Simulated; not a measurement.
# Os, PBE: a self-consistent calculation at fixed positions

Program: an electronic-structure code (development build), plane waves with its own PAW datasets. The cell is a known structure type with other elements put in, then strained and with its atoms displaced. It was generated, and needn't be a real material.

## Input

Lengths are in Å, energies in eV and positions fractional. Keys for the starting density, mixing and convergence are left out.

```yaml
crystal:
  lattice:
    - [-1.951343, 1.951982, 1.92412]
    - [1.941135, -1.829672, 1.791602]
    - [1.916197, 1.794526, -1.80181]
  atoms:
    - { symbol: Os, position: [0.949329, 0.006432, 0.983009] }
kpoints:
  mp_grid: { grid: [7, 7, 7], shift: [0.5, 0.5, 0.5] }
magnetization:
  spin_polarized: false
scf:
  occupations: { method: fermi_dirac }
  lower_state_search: "off"
hamiltonian:
  pseudopotentials: { kind: paw }
  xc: pbe
basis:
  ecutwfc: 420
```

## Result

- Free energy: -11380.4813 eV per cell, -11380.4813 eV per atom (its zero depends on the PAW datasets)
- Energy extrapolated to zero smearing: -11380.4119 eV per cell
- Valence electrons: 16
- k-points at the start of the run: 172
- Spin: not polarised

Electrons near each atom are the smooth valence density's integral over a sphere (radii in Å: Os 1.40). The spheres may overlap, only waves up to 11 Å⁻¹ are summed, and the values aren't ionic charges.

| Atom | Electrons |
|---|---|
| Os 1 | 14.01 |

Long-wave Fourier components of the smooth valence density, as its integral over the cell times exp(-iG·r), in electrons:

| h k l | d, Å | Re | Im |
|---|---|---|---|
| 1 0 0 | 2.724 | 7.62 | 2.51 |
| 1 -1 0 | 2.710 | 7.46 | 2.80 |
| 1 0 -1 | 2.680 | 7.69 | 1.65 |
| 0 1 0 | 2.668 | 7.81 | -0.32 |
| 0 0 1 | 2.661 | 7.75 | 0.83 |
| 0 1 -1 | 2.552 | 7.32 | -1.09 |
| 1 -1 -1 | 1.928 | 4.64 | 1.20 |
| 1 -1 1 | 1.870 | 4.04 | 2.03 |
| 1 1 -1 | 1.855 | 4.39 | 0.76 |
| 2 -1 -1 | 1.587 | 2.62 | 1.68 |
| 2 -1 0 | 1.579 | 2.40 | 1.93 |
| 2 0 -1 | 1.568 | 2.60 | 1.53 |
| 0 1 1 | 1.562 | 2.97 | 0.20 |
| 1 0 1 | 1.557 | 2.70 | 1.22 |

This state isn't known to be the ground state.
